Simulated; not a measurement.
# TmSi2Ge2, r2SCAN: a self-consistent calculation at fixed positions

Program: an electronic-structure code (development build), plane waves with its own PAW datasets. The cell is a known structure type with other elements put in, then strained and with its atoms displaced. It was generated, and needn't be a real material.

## Input

Lengths are in Å, energies in eV and positions fractional. Keys for the starting density, mixing and convergence are left out.

```yaml
crystal:
  lattice:
    - [-0.001007, 4.066196, 0.005777]
    - [4.096083, -0.001007, 0.007201]
    - [2.039137, 2.025856, -4.784932]
  atoms:
    - { symbol: Tm, position: [0.989101, 0.997852, 0.008735] }
    - { symbol: Si, position: [0.379111, 0.371134, 0.248632] }
    - { symbol: Si, position: [0.622087, 0.622974, 0.750985] }
    - { symbol: Ge, position: [0.754587, 0.242026, 0.502788] }
    - { symbol: Ge, position: [0.247501, 0.737448, 0.510707] }
kpoints:
  mp_grid: { grid: [5, 5, 4], shift: [0.0, 0.0, 0.0] }
magnetization:
  spin_polarized: false
scf:
  occupations: { method: fermi_dirac, width: 0.0186 }
  lower_state_search: standard
hamiltonian:
  pseudopotentials: { kind: paw }
  xc: r2scan
basis:
  ecutwfc: 500
```

## Result

- Free energy: -22804.4707 eV per cell, -4560.8941 eV per atom (its zero depends on the PAW datasets)
- Energy extrapolated to zero smearing: -22804.4657 eV per cell
- Valence electrons: 59
- k-points at the start of the run: 51
- Spin: not polarised

Electrons near each atom are the smooth valence density's integral over a sphere (radii in Å: Tm 1.40, Si 1.40, Ge 1.40). The spheres may overlap, only waves up to 11 Å⁻¹ are summed, and the values aren't ionic charges.

| Atom | Electrons |
|---|---|
| Tm 1 | 21.01 |
| Si 2 | 3.83 |
| Si 3 | 3.90 |
| Ge 4 | 13.46 |
| Ge 5 | 13.47 |

Long-wave Fourier components of the smooth valence density, as its integral over the cell times exp(-iG·r), in electrons:

| h k l | d, Å | Re | Im |
|---|---|---|---|
| 0 0 1 | 4.791 | -4.34 | -0.06 |
| 0 1 0 | 3.771 | 14.9 | 0.17 |
| 0 1 1 | 3.762 | 14.9 | -0.80 |
| 1 0 0 | 3.747 | 15.5 | 1.23 |
| 1 0 1 | 3.739 | 15.2 | 0.25 |
| 1 -1 0 | 2.886 | -1.55 | 2.17 |
| 1 1 1 | 2.885 | -1.57 | 0.16 |
| 0 1 -1 | 2.523 | 15.6 | 1.05 |
| 1 0 -1 | 2.515 | 14.0 | 1.70 |
| 0 1 2 | 2.515 | 15.4 | -1.35 |
| 1 0 2 | 2.508 | 14.4 | -0.53 |
| 1 1 0 | 2.477 | 31.0 | 2.14 |
| 1 -1 1 | 2.473 | 30.9 | -1.94 |
| 1 -1 -1 | 2.472 | 31.0 | 1.03 |

This state isn't known to be the ground state.
